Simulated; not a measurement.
# Pb4Y2, r2SCAN: a self-consistent calculation at fixed positions

Program: an electronic-structure code (development build), plane waves with its own PAW datasets. The cell matches entry 1523371 of the Crystallography Open Database, at 1.013 times its volume per atom.

## Input

Lengths are in Å, energies in eV and positions fractional. Keys for the starting density, mixing and convergence are left out.

```yaml
crystal:
  lattice:
    - [4.569764, 0.0, 0.0]
    - [2.284882, -8.265749, 0.0]
    - [0.0, 0.0, -4.46933]
  atoms:
    - { symbol: Pb, position: [0.43, 0.14, 0.75] }
    - { symbol: Pb, position: [0.57, 0.86, 0.25] }
    - { symbol: "Y", position: [0.1, 0.8, 0.75] }
    - { symbol: "Y", position: [0.9, 0.2, 0.25] }
    - { symbol: Pb, position: [0.75, 0.5, 0.75] }
    - { symbol: Pb, position: [0.25, 0.5, 0.25] }
kpoints:
  mp_grid: { grid: [4, 2, 4], shift: [0.0, 0.5, 0.5] }
magnetization:
  spin_polarized: false
scf:
  occupations: { method: gaussian, width: 0.0213 }
  lower_state_search: "off"
hamiltonian:
  pseudopotentials: { kind: paw }
  xc: r2scan
basis:
  ecutwfc: 500
```

## Result

- Free energy: -55405.9006 eV per cell, -9234.3168 eV per atom (its zero depends on the PAW datasets)
- Energy extrapolated to zero smearing: -55405.9005 eV per cell
- Valence electrons: 78
- k-points at the start of the run: 8
- Spin: not polarised

Electrons near each atom are the smooth valence density's integral over a sphere (radii in Å: Pb 1.40, Y 1.40). The spheres may overlap, only waves up to 11 Å⁻¹ are summed, and the values aren't ionic charges.

| Atom | Electrons |
|---|---|
| Pb 1 | 12.14 |
| Pb 2 | 12.14 |
| Y 3 | 8.79 |
| Y 4 | 8.79 |
| Pb 5 | 12.11 |
| Pb 6 | 12.11 |

Long-wave Fourier components of the smooth valence density, as its integral over the cell times exp(-iG·r), in electrons:

| h k l | d, Å | Re | Im |
|---|---|---|---|
| 0 1 0 | 8.266 | -3.20 | 0.00 |
| 1 0 0 | 4.405 | -6.54 | 0.00 |
| 1 1 0 | 4.405 | -6.55 | 0.00 |
| 0 2 0 | 4.133 | 4.51 | 0.00 |
| 0 1 1 | 3.931 | 1.84 | 0.00 |
| 0 1 -1 | 3.931 | -1.84 | 0.00 |
| 1 2 0 | 3.518 | -8.09 | 0.00 |
| 1 -1 0 | 3.518 | -8.11 | 0.00 |
| 1 0 1 | 3.137 | -2.67 | 0.00 |
| 1 0 -1 | 3.137 | 2.67 | 0.00 |
| 1 1 1 | 3.137 | 2.68 | 0.00 |
| 1 1 -1 | 3.137 | -2.68 | 0.00 |
| 0 2 1 | 3.034 | 8.87 | 0.00 |
| 0 2 -1 | 3.034 | -8.87 | 0.00 |

This state isn't known to be the ground state.
